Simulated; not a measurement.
# Ba4Al4Ge4H4, PBE: a self-consistent calculation at fixed positions

Program: an electronic-structure code (development build), plane waves with its own PAW datasets. The cell is a crystal's, with a point defect. It was generated, and needn't be a real material.

## Input

Lengths are in Å, energies in eV and positions fractional. Keys for the starting density, mixing and convergence are left out.

```yaml
crystal:
  lattice:
    - [4.318485, 7.510991, -0.02021]
    - [-4.442488, 7.582583, -0.274377]
    - [0.152566, -0.102092, 5.212015]
  atoms:
    - { symbol: Ba, position: [0.97116, 0.977086, 0.01048] }
    - { symbol: Ba, position: [0.0101, 0.509976, 0.002321] }
    - { symbol: Ba, position: [0.502621, 0.98455, 0.00973] }
    - { symbol: Ba, position: [0.52416, 0.484958, 0.010344] }
    - { symbol: Al, position: [0.339134, 0.324795, 0.547766] }
    - { symbol: Ge, position: [0.335424, 0.833594, 0.542385] }
    - { symbol: Al, position: [0.848393, 0.308824, 0.544346] }
    - { symbol: Al, position: [0.845666, 0.83384, 0.564773] }
    - { symbol: Ge, position: [0.154502, 0.19828, 0.456557] }
    - { symbol: Al, position: [0.165172, 0.651783, 0.439846] }
    - { symbol: Ge, position: [0.666199, 0.165478, 0.493379] }
    - { symbol: Ge, position: [0.681704, 0.64867, 0.429712] }
    - { symbol: H, position: [0.311767, 0.331212, 0.888411] }
    - { symbol: H, position: [0.333317, 0.814611, 0.852975] }
    - { symbol: H, position: [0.844901, 0.342902, 0.846691] }
    - { symbol: H, position: [0.830735, 0.824622, 0.932979] }
kpoints:
  mp_grid: { grid: [3, 3, 4], shift: [0.5, 0.0, 0.0] }
magnetization:
  spin_polarized: false
scf:
  occupations: { method: fermi_dirac }
  lower_state_search: "off"
hamiltonian:
  pseudopotentials: { kind: paw }
  xc: pbe
basis:
  ecutwfc: 420
```

## Result

- Free energy: -43196.7106 eV per cell, -2699.7944 eV per atom (its zero depends on the PAW datasets)
- Energy extrapolated to zero smearing: -43196.6812 eV per cell
- Valence electrons: 112
- k-points at the start of the run: 19
- Spin: not polarised

Electrons near each atom are the smooth valence density's integral over a sphere (radii in Å: Ba 1.40, Al 1.40, Ge 1.40, H 0.66). The spheres may overlap, only waves up to 11 Å⁻¹ are summed, and the values aren't ionic charges.

| Atom | Electrons |
|---|---|
| Ba 1 | 7.44 |
| Ba 2 | 7.43 |
| Ba 3 | 7.37 |
| Ba 4 | 7.41 |
| Al 5 | 2.25 |
| Ge 6 | 12.94 |
| Al 7 | 2.36 |
| Al 8 | 2.15 |
| Ge 9 | 13.04 |
| Al 10 | 2.15 |
| Ge 11 | 13.10 |
| Ge 12 | 12.92 |
| H 13 | 0.68 |
| H 14 | 0.68 |
| H 15 | 0.72 |
| H 16 | 0.69 |

Long-wave Fourier components of the smooth valence density, as the integral over the cell of the density times exp(-iG·r), in electrons:

| h k l | d, Å | Re | Im |
|---|---|---|---|
| 0 1 0 | 7.617 | 7.14 | -0.37 |
| 1 1 0 | 7.542 | -1.98 | -15.0 |
| 1 0 0 | 7.520 | -8.46 | 3.26 |
| 0 0 1 | 5.202 | -24.1 | -3.76 |
| 0 1 -1 | 4.443 | -6.67 | 1.23 |
| 1 2 0 | 4.387 | 20.1 | 5.52 |
| 1 -1 0 | 4.375 | -0.69 | 0.81 |
| 1 1 -1 | 4.361 | 3.17 | 12.4 |
| 1 0 1 | 4.341 | 12.6 | 0.37 |
| 2 1 0 | 4.332 | -20.7 | 5.44 |
| 1 0 -1 | 4.219 | 3.90 | 1.63 |
| 1 1 1 | 4.208 | -3.29 | 21.9 |
| 0 1 1 | 4.163 | -8.69 | 6.82 |
| 0 2 0 | 3.808 | -7.70 | -10.5 |

This state isn't known to be the ground state.
